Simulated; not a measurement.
# C2O2H6, r2SCAN: a self-consistent calculation at fixed positions

Program: an electronic-structure code (development build), plane waves with its own PAW datasets. The system is an isolated atom, molecule or cluster in a periodic box.

## Input

Lengths are in Å, energies in eV and positions fractional. Keys for the starting density, mixing and convergence are left out.

```yaml
crystal:
  lattice:
    - [12.560077, 0.0, 0.0]
    - [0.0, 13.828735, 0.0]
    - [0.0, 0.0, 12.24533]
  atoms:
    - { symbol: C, position: [0.523061465, 0.432701336, 0.523443284] }
    - { symbol: O, position: [0.405763083, 0.44365936, 0.528504708] }
    - { symbol: O, position: [0.562323201, 0.489481617, 0.439722683] }
    - { symbol: C, position: [0.553151579, 0.592332268, 0.470834048] }
    - { symbol: H, position: [0.537533262, 0.357622703, 0.501766453] }
    - { symbol: H, position: [0.553705866, 0.456579596, 0.596134209] }
    - { symbol: H, position: [0.393745167, 0.500575915, 0.573352007] }
    - { symbol: H, position: [0.606254833, 0.595712671, 0.538205387] }
    - { symbol: H, position: [0.579629763, 0.642377297, 0.403865791] }
    - { symbol: H, position: [0.477487963, 0.608744848, 0.487279017] }
kpoints:
  mp_grid: { grid: [1, 1, 1], shift: [0.0, 0.0, 0.0] }
magnetization:
  spin_polarized: false
scf:
  occupations: { method: fermi_dirac, width: 0.0931 }
  lower_state_search: "off"
hamiltonian:
  pseudopotentials: { kind: paw }
  xc: r2scan
basis:
  ecutwfc: 500
```

## Result

- Free energy: -1734.7270 eV per cell, -173.4727 eV per atom (its zero depends on the PAW datasets)
- Energy extrapolated to zero smearing: -1734.7270 eV per cell
- Valence electrons: 26
- k-points at the start of the run: 1
- Spin: not polarised

Electrons near each atom are the smooth valence density's integral over a sphere (radii in Å: C 1.06, O 0.95, H 0.66). The spheres may overlap, only waves up to 11 Å⁻¹ are summed, and the values aren't ionic charges.

| Atom | Electrons |
|---|---|
| C 1 | 4.97 |
| O 2 | 5.93 |
| O 3 | 5.97 |
| C 4 | 4.74 |
| H 5 | 0.89 |
| H 6 | 0.99 |
| H 7 | 1.05 |
| H 8 | 0.93 |
| H 9 | 0.84 |
| H 10 | 1.02 |

Long-wave Fourier components of the smooth valence density, as its integral over the cell times exp(-iG·r), in electrons:

| h k l | d, Å | Re | Im |
|---|---|---|---|
| 0 1 0 | 13.829 | -23.0 | -1.15 |
| 1 0 0 | 12.560 | -23.0 | 1.59 |
| 0 0 1 | 12.245 | -24.2 | -0.83 |
| 1 1 0 | 9.298 | 18.4 | -0.21 |
| 1 -1 0 | 9.298 | 22.2 | -2.18 |
| 0 1 1 | 9.168 | 22.7 | 1.86 |
| 0 1 -1 | 9.168 | 20.1 | 0.48 |
| 1 0 1 | 8.768 | 23.2 | -0.44 |
| 1 0 -1 | 8.768 | 19.7 | -2.18 |
| 1 1 1 | 7.405 | -19.9 | -0.75 |
| 1 1 -1 | 7.405 | -14.4 | 0.68 |
| 1 -1 1 | 7.405 | -21.1 | 1.20 |
| 1 -1 -1 | 7.405 | -20.2 | 2.71 |
| 0 2 0 | 6.914 | 15.6 | 2.78 |

This state isn't known to be the ground state.
